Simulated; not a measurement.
# H2Br2O2, PBE: a self-consistent calculation at fixed positions

Program: an electronic-structure code (development build), plane waves with its own PAW datasets. The cell is a known structure type with other elements put in, at an estimated volume. It was generated, and needn't be a real material.

## Input

Lengths are in Å, energies in eV and positions fractional. Keys for the starting density, mixing and convergence are left out.

```yaml
crystal:
  lattice:
    - [3.490714, 0.0, 0.0]
    - [0.0, 3.490714, 0.0]
    - [0.0, 0.0, 6.700908]
  atoms:
    - { symbol: H, position: [0.0, 0.5, 0.1789] }
    - { symbol: H, position: [0.5, 0.0, 0.8211] }
    - { symbol: Br, position: [0.0, 0.5, 0.6183] }
    - { symbol: Br, position: [0.5, 0.0, 0.3817] }
    - { symbol: O, position: [0.0, 0.0, 0.0] }
    - { symbol: O, position: [0.5, 0.5, 0.0] }
kpoints:
  mp_grid: { grid: [5, 5, 3], shift: [0.0, 0.0, 0.0] }
magnetization:
  spin_polarized: false
scf:
  occupations: { method: fermi_dirac, width: 0.0184 }
  lower_state_search: "off"
hamiltonian:
  pseudopotentials: { kind: paw }
  xc: pbe
basis:
  ecutwfc: 420
```

## Result

- Free energy: -6718.8518 eV per cell, -1119.8086 eV per atom (its zero depends on the PAW datasets)
- Energy extrapolated to zero smearing: -6718.8494 eV per cell
- Valence electrons: 28
- k-points at the start of the run: 12
- Spin: not polarised

Electrons near each atom are the smooth valence density's integral over a sphere (radii in Å: H 0.66, Br 1.40, O 0.95). The spheres may overlap, only waves up to 11 Å⁻¹ are summed, and the values aren't ionic charges.

| Atom | Electrons |
|---|---|
| H 1 | 0.32 |
| H 2 | 0.32 |
| Br 3 | 5.82 |
| Br 4 | 5.82 |
| O 5 | 5.15 |
| O 6 | 5.15 |

Long-wave Fourier components of the smooth valence density, as its integral over the cell times exp(-iG·r), in electrons:

| h k l | d, Å | Re | Im |
|---|---|---|---|
| 0 0 1 | 6.701 | 3.53 | 0.00 |
| 0 0 2 | 3.350 | 9.12 | 0.00 |
| 0 1 1 | 3.096 | 0.00 | -3.11 |
| 0 1 -1 | 3.096 | 0.00 | 3.11 |
| 1 0 1 | 3.096 | 0.00 | 3.11 |
| 1 0 -1 | 3.096 | 0.00 | -3.11 |
| 1 1 0 | 2.468 | 3.22 | 0.00 |
| 1 -1 0 | 2.468 | 3.22 | 0.00 |
| 0 1 2 | 2.417 | 0.00 | 3.85 |
| 0 1 -2 | 2.417 | 0.00 | -3.85 |
| 1 0 2 | 2.417 | 0.00 | -3.85 |
| 1 0 -2 | 2.417 | 0.00 | 3.85 |
| 1 1 1 | 2.316 | 8.71 | 0.00 |
| 1 1 -1 | 2.316 | 8.71 | 0.00 |

This state isn't known to be the ground state.
